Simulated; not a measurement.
# SiRh2, PBE: a self-consistent calculation at fixed positions

Program: an electronic-structure code (development build), plane waves with its own PAW datasets. The cell is a known structure type with other elements put in, at an estimated volume. It was generated, and needn't be a real material.

## Input

Lengths are in Å, energies in eV and positions fractional. Keys for the starting density, mixing and convergence are left out.

```yaml
crystal:
  lattice:
    - [0.0, 3.061958, 3.061958]
    - [3.061958, 0.0, 3.061958]
    - [3.061958, 3.061958, 0.0]
  atoms:
    - { symbol: Si, position: [0.0, 0.0, 0.0] }
    - { symbol: Rh, position: [0.25, 0.25, 0.25] }
    - { symbol: Rh, position: [0.75, 0.75, 0.75] }
kpoints:
  mp_grid: { grid: [5, 5, 5], shift: [0.0, 0.0, 0.0] }
magnetization:
  spin_polarized: false
scf:
  occupations: { method: fermi_dirac }
  lower_state_search: "off"
hamiltonian:
  pseudopotentials: { kind: paw }
  xc: pbe
basis:
  ecutwfc: 420
```

## Result

- Free energy: -13442.1662 eV per cell, -4480.7221 eV per atom (its zero depends on the PAW datasets)
- Energy extrapolated to zero smearing: -13442.1136 eV per cell
- Valence electrons: 38
- k-points at the start of the run: 10
- Spin: not polarised

Electrons near each atom are the smooth valence density's integral over a sphere (radii in Å: Si 1.40, Rh 1.40). The spheres may overlap, only waves up to 11 Å⁻¹ are summed, and the values aren't ionic charges.

| Atom | Electrons |
|---|---|
| Si 1 | 3.28 |
| Rh 2 | 15.99 |
| Rh 3 | 15.99 |

Long-wave Fourier components of the smooth valence density, as the integral over the cell of the density times exp(-iG·r), in electrons:

| h k l | d, Å | Re | Im |
|---|---|---|---|
| 0 0 1 | 3.536 | 1.49 | 0.00 |
| 0 1 0 | 3.536 | 1.49 | 0.00 |
| 1 0 0 | 3.536 | 1.49 | 0.00 |
| 1 1 1 | 3.536 | 1.49 | 0.00 |
| 0 1 1 | 3.062 | -20.6 | 0.00 |
| 1 0 1 | 3.062 | -20.6 | 0.00 |
| 1 1 0 | 3.062 | -20.6 | 0.00 |
| 1 2 1 | 2.165 | 15.1 | 0.00 |
| 2 1 1 | 2.165 | 15.1 | 0.00 |
| 0 1 -1 | 2.165 | 15.1 | 0.00 |
| 1 0 -1 | 2.165 | 15.1 | 0.00 |
| 1 1 2 | 2.165 | 15.1 | 0.00 |
| 1 -1 0 | 2.165 | 15.1 | 0.00 |
| 1 2 2 | 1.846 | -0.18 | 0.00 |

This state isn't known to be the ground state.
